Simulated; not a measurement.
# CBOH3, r2SCAN: a self-consistent calculation at fixed positions

Program: an electronic-structure code (development build), plane waves with its own PAW datasets. The system is an isolated atom, molecule or cluster in a periodic box.

## Input

Lengths are in Å, energies in eV and positions fractional. Keys for the starting density, mixing and convergence are left out.

```yaml
crystal:
  lattice:
    - [12.436782, 0.0, 0.0]
    - [0.0, 12.711296, 0.0]
    - [0.0, 0.0, 13.997617]
  atoms:
    - { symbol: C, position: [0.501070727, 0.469460502, 0.557280843] }
    - { symbol: B, position: [0.501407095, 0.543115641, 0.460204186] }
    - { symbol: O, position: [0.500600245, 0.582165957, 0.379436879] }
    - { symbol: H, position: [0.572943222, 0.417834043, 0.565902551] }
    - { symbol: H, position: [0.427056778, 0.42602148, 0.566693046] }
    - { symbol: H, position: [0.519582908, 0.526165677, 0.620563121] }
kpoints:
  mp_grid: { grid: [1, 1, 1], shift: [0.0, 0.0, 0.0] }
magnetization:
  spin_polarized: false
scf:
  occupations: { method: fermi_dirac }
  lower_state_search: "off"
hamiltonian:
  pseudopotentials: { kind: paw }
  xc: r2scan
basis:
  ecutwfc: 500
```

## Result

- Free energy: -1025.0732 eV per cell, -170.8455 eV per atom (its zero depends on the PAW datasets)
- Energy extrapolated to zero smearing: -1025.0732 eV per cell
- Valence electrons: 16
- k-points at the start of the run: 1
- Spin: not polarised

Electrons near each atom are the smooth valence density's integral over a sphere (radii in Å: C 1.06, B 1.15, O 0.95, H 0.66). The spheres may overlap, only waves up to 11 Å⁻¹ are summed, and the values aren't ionic charges.

| Atom | Electrons |
|---|---|
| C 1 | 4.40 |
| B 2 | 4.14 |
| O 3 | 5.82 |
| H 4 | 0.83 |
| H 5 | 0.87 |
| H 6 | 0.78 |

Long-wave Fourier components of the smooth valence density, as its integral over the cell times exp(-iG·r), in electrons:

| h k l | d, Å | Re | Im |
|---|---|---|---|
| 0 0 1 | 13.998 | -13.1 | -2.20 |
| 0 1 0 | 12.711 | -14.3 | 2.32 |
| 1 0 0 | 12.437 | -15.4 | 0.18 |
| 0 1 1 | 9.410 | 14.6 | 0.20 |
| 0 1 -1 | 9.410 | 9.07 | -3.17 |
| 1 0 1 | 9.297 | 12.5 | 2.08 |
| 1 0 -1 | 9.297 | 12.7 | -2.37 |
| 1 1 0 | 8.890 | 13.8 | -2.49 |
| 1 -1 0 | 8.890 | 13.8 | 2.17 |
| 1 1 1 | 7.504 | -14.0 | -0.06 |
| 1 1 -1 | 7.504 | -8.72 | 3.35 |
| 1 -1 1 | 7.504 | -8.63 | -3.11 |
| 1 -1 -1 | 7.504 | -14.1 | 0.33 |
| 0 0 2 | 6.999 | 6.32 | 2.49 |

This state isn't known to be the ground state.
